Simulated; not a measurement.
# SnZrTe, r2SCAN: a self-consistent calculation at fixed positions

Program: an electronic-structure code (development build), plane waves with its own PAW datasets. The cell is a known structure type with other elements put in, then strained and with its atoms displaced. It was generated, and needn't be a real material.

## Input

Lengths are in Å, energies in eV and positions fractional. Keys for the starting density, mixing and convergence are left out.

```yaml
crystal:
  lattice:
    - [0.10179, 3.295912, 3.591491]
    - [3.536317, 0.041179, 3.652102]
    - [3.515905, 3.336109, 0.061592]
  atoms:
    - { symbol: Sn, position: [0.437601, 0.562512, 0.486803] }
    - { symbol: Zr, position: [0.019019, 0.076138, 0.922793] }
    - { symbol: Te, position: [0.325001, 0.182054, 0.243224] }
kpoints:
  mp_grid: { grid: [5, 5, 5], shift: [0.5, 0.5, 0.5] }
magnetization:
  spin_polarized: false
scf:
  occupations: { method: fermi_dirac }
  lower_state_search: "off"
hamiltonian:
  pseudopotentials: { kind: paw }
  xc: r2scan
basis:
  ecutwfc: 500
```

## Result

- Free energy: -17227.3949 eV per cell, -5742.4650 eV per atom (its zero depends on the PAW datasets)
- Energy extrapolated to zero smearing: -17227.3625 eV per cell
- Valence electrons: 42
- k-points at the start of the run: 63
- Spin: not polarised

Electrons near each atom are the smooth valence density's integral over a sphere (radii in Å: Sn 1.40, Zr 1.40, Te 1.40). The spheres may overlap, only waves up to 11 Å⁻¹ are summed, and the values aren't ionic charges.

| Atom | Electrons |
|---|---|
| Sn 1 | 12.40 |
| Zr 2 | 9.97 |
| Te 3 | 14.40 |

Long-wave Fourier components of the smooth valence density, as its integral over the cell times exp(-iG·r), in electrons:

| h k l | d, Å | Re | Im |
|---|---|---|---|
| 1 1 1 | 4.058 | -2.33 | 9.90 |
| 0 1 0 | 3.990 | 2.29 | -10.3 |
| 0 0 1 | 3.969 | -2.74 | -8.67 |
| 1 0 0 | 3.904 | -6.80 | -14.8 |
| 1 1 0 | 3.589 | 4.41 | -3.54 |
| 0 1 1 | 3.473 | 6.16 | -7.54 |
| 1 0 1 | 3.295 | 4.63 | 10.6 |
| 1 2 1 | 2.540 | 17.9 | -1.45 |
| 1 0 -1 | 2.454 | 16.7 | -4.33 |
| 0 1 -1 | 2.428 | 15.5 | -3.78 |
| 2 1 1 | 2.427 | 16.9 | -1.52 |
| 1 1 2 | 2.420 | 18.1 | 2.97 |
| 1 -1 0 | 2.362 | 13.2 | 0.25 |
| 2 2 1 | 2.166 | -3.16 | -9.42 |

This state isn't known to be the ground state.
